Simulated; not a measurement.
# S8Ho4Cu4, r2SCAN: a self-consistent calculation at fixed positions

Program: an electronic-structure code (development build), plane waves with its own PAW datasets. The cell is disordered. It was generated, and needn't be a real material.

## Input

Lengths are in Å, energies in eV and positions fractional. Keys for the starting density, mixing and convergence are left out.

```yaml
crystal:
  lattice:
    - [7.267081, 0.107015, -0.269212]
    - [0.42982, 6.895167, 0.450954]
    - [-0.519074, 0.223272, 7.239219]
  atoms:
    - { symbol: S, position: [0.918096, 0.102262, 0.683058] }
    - { symbol: S, position: [0.790255, 0.032261, 0.175879] }
    - { symbol: S, position: [0.053953, 0.93196, 0.456182] }
    - { symbol: S, position: [0.089267, 0.284848, 0.452415] }
    - { symbol: Ho, position: [0.381632, 0.286578, 0.195824] }
    - { symbol: Ho, position: [0.914372, 0.667768, 0.928203] }
    - { symbol: Ho, position: [0.523743, 0.131895, 0.655974] }
    - { symbol: Ho, position: [0.510491, 0.753374, 0.136183] }
    - { symbol: Cu, position: [0.188423, 0.368569, 0.785265] }
    - { symbol: Cu, position: [0.125071, 0.972104, 0.124882] }
    - { symbol: Cu, position: [0.750618, 0.778287, 0.514994] }
    - { symbol: Cu, position: [0.223294, 0.899314, 0.787193] }
    - { symbol: S, position: [0.402357, 0.706688, 0.563091] }
    - { symbol: S, position: [0.617999, 0.415151, 0.918661] }
    - { symbol: S, position: [0.748657, 0.411973, 0.466074] }
    - { symbol: S, position: [0.01882, 0.622717, 0.336389] }
kpoints:
  mp_grid: { grid: [3, 3, 3], shift: [0.0, 0.0, 0.0] }
magnetization:
  spin_polarized: false
scf:
  occupations: { method: fermi_dirac }
  lower_state_search: standard
hamiltonian:
  pseudopotentials: { kind: paw }
  xc: r2scan
basis:
  ecutwfc: 500
```

## Result

- Free energy: -79085.2153 eV per cell, -4942.8260 eV per atom (its zero depends on the PAW datasets)
- Energy extrapolated to zero smearing: -79084.3710 eV per cell
- Valence electrons: 208
- k-points at the start of the run: 14
- Spin: not polarised

Electrons near each atom are the smooth valence density's integral over a sphere (radii in Å: S 1.32, Ho 1.40, Cu 1.40). The spheres may overlap, only waves up to 11 Å⁻¹ are summed, and the values aren't ionic charges.

| Atom | Electrons |
|---|---|
| S 1 | 5.26 |
| S 2 | 5.17 |
| S 3 | 5.29 |
| S 4 | 5.27 |
| Ho 5 | 18.80 |
| Ho 6 | 18.79 |
| Ho 7 | 18.82 |
| Ho 8 | 18.81 |
| Cu 9 | 18.17 |
| Cu 10 | 18.31 |
| Cu 11 | 18.23 |
| Cu 12 | 18.34 |
| S 13 | 5.07 |
| S 14 | 5.25 |
| S 15 | 5.18 |
| S 16 | 5.24 |

Long-wave Fourier components of the smooth valence density, as the integral over the cell of the density times exp(-iG·r), in electrons:

| h k l | d, Å | Re | Im |
|---|---|---|---|
| 1 0 0 | 7.204 | -0.73 | -19.9 |
| 0 0 1 | 7.183 | 10.6 | 12.1 |
| 0 1 0 | 6.870 | 21.3 | 17.3 |
| 1 0 -1 | 5.408 | 1.14 | -35.5 |
| 0 1 1 | 5.233 | 1.64 | 8.79 |
| 1 1 0 | 5.197 | -26.0 | 4.67 |
| 1 0 1 | 4.816 | 14.0 | -12.7 |
| 1 -1 0 | 4.773 | 28.4 | -28.1 |
| 0 1 -1 | 4.734 | -11.3 | 9.26 |
| 1 -1 -1 | 4.273 | -3.29 | 8.85 |
| 1 1 -1 | 4.226 | 20.4 | 3.28 |
| 1 1 1 | 4.195 | 2.85 | -22.7 |
| 1 -1 1 | 3.732 | 10.4 | -40.4 |
| 2 0 0 | 3.602 | -0.27 | -11.5 |

This state isn't known to be the ground state. Spin polarisation was switched off, and a magnetic state may lie much lower.
